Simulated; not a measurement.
# Cd2N6O12Rb2, a composed functional: a self-consistent calculation at fixed positions

Program: an electronic-structure code (development build), plane waves with its own PAW datasets. The cell is disordered. It was generated, and needn't be a real material.

## Input

Lengths are in Å, energies in eV and positions fractional. Keys for the starting density, mixing and convergence are left out.

```yaml
crystal:
  lattice:
    - [6.345046, -1.10254, -0.04335]
    - [-1.088726, 7.040085, 0.305901]
    - [0.014876, -0.045405, 8.012363]
  atoms:
    - { symbol: Cd, position: [0.138336, 0.516746, 0.148449] }
    - { symbol: Cd, position: [0.100991, 0.090459, 0.286652] }
    - { symbol: "N", position: [0.376509, 0.129179, 0.033099] }
    - { symbol: "N", position: [0.244504, 0.754236, 0.41496] }
    - { symbol: "N", position: [0.299253, 0.361639, 0.912905] }
    - { symbol: "N", position: [0.584071, 0.577869, 0.985401] }
    - { symbol: "N", position: [0.558799, 0.522194, 0.31091] }
    - { symbol: "N", position: [0.964215, 0.357193, 0.553102] }
    - { symbol: O, position: [0.089342, 0.008752, 0.909418] }
    - { symbol: O, position: [0.826589, 0.004865, 0.045205] }
    - { symbol: O, position: [0.700591, 0.081423, 0.316376] }
    - { symbol: O, position: [0.905684, 0.175472, 0.834774] }
    - { symbol: O, position: [0.369505, 0.719925, 0.902532] }
    - { symbol: O, position: [0.780402, 0.373975, 0.348039] }
    - { symbol: O, position: [0.816974, 0.406768, 0.903401] }
    - { symbol: O, position: [0.937486, 0.736717, 0.006067] }
    - { symbol: O, position: [0.902225, 0.719444, 0.251291] }
    - { symbol: O, position: [0.404593, 0.94013, 0.223131] }
    - { symbol: O, position: [0.253181, 0.462548, 0.678069] }
    - { symbol: O, position: [0.648113, 0.353092, 0.119454] }
    - { symbol: Rb, position: [0.827318, 0.733454, 0.63018] }
    - { symbol: Rb, position: [0.468242, 0.129843, 0.645851] }
kpoints:
  mp_grid: { grid: [3, 3, 3], shift: [0.5, 0.0, 0.5] }
magnetization:
  spin_polarized: false
scf:
  occupations: { method: fermi_dirac }
  lower_state_search: "off"
hamiltonian:
  pseudopotentials: { kind: paw }
  xc: { exchange: r2scan, correlation: pbe }
basis:
  ecutwfc: 500
```

## Result

- Free energy: -32144.4163 eV per cell, -1461.1098 eV per atom (its zero depends on the PAW datasets)
- Energy extrapolated to zero smearing: -32144.1378 eV per cell
- Valence electrons: 160
- k-points at the start of the run: 14
- Spin: not polarised

Electrons near each atom are the smooth valence density's integral over a sphere (radii in Å: Cd 1.40, N 1.02, O 0.95, Rb 1.40). The spheres may overlap, only waves up to 11 Å⁻¹ are summed, and the values aren't ionic charges.

| Atom | Electrons |
|---|---|
| Cd 1 | 18.29 |
| Cd 2 | 18.33 |
| N 3 | 4.14 |
| N 4 | 4.16 |
| N 5 | 4.16 |
| N 6 | 4.06 |
| N 7 | 4.09 |
| N 8 | 4.12 |
| O 9 | 5.22 |
| O 10 | 5.16 |
| O 11 | 5.23 |
| O 12 | 5.17 |
| O 13 | 5.24 |
| O 14 | 5.23 |
| O 15 | 5.21 |
| O 16 | 5.21 |
| O 17 | 5.25 |
| O 18 | 5.23 |
| O 19 | 5.21 |
| O 20 | 5.20 |
| Rb 21 | 7.45 |
| Rb 22 | 7.46 |

Long-wave Fourier components of the smooth valence density, as its integral over the cell times exp(-iG·r), in electrons:

| h k l | d, Å | Re | Im |
|---|---|---|---|
| 0 0 1 | 8.007 | 25.2 | -31.7 |
| 0 1 0 | 6.751 | -5.76 | -11.2 |
| 1 0 0 | 6.102 | 25.3 | -8.31 |
| 1 -1 0 | 5.482 | -0.08 | -1.32 |
| 0 1 1 | 5.260 | -8.43 | -1.66 |
| 0 1 -1 | 5.068 | -7.06 | 6.55 |
| 1 0 1 | 4.873 | -2.19 | -17.1 |
| 1 0 -1 | 4.834 | 10.2 | 8.72 |
| 1 -1 -1 | 4.573 | 7.31 | -0.01 |
| 1 -1 1 | 4.476 | -1.83 | 6.51 |
| 0 0 2 | 4.003 | -14.3 | 0.59 |
| 1 1 0 | 3.943 | 3.68 | -0.57 |
| 1 1 1 | 3.576 | 0.22 | 3.27 |
| 0 1 2 | 3.502 | -3.08 | 24.4 |

This state isn't known to be the ground state.
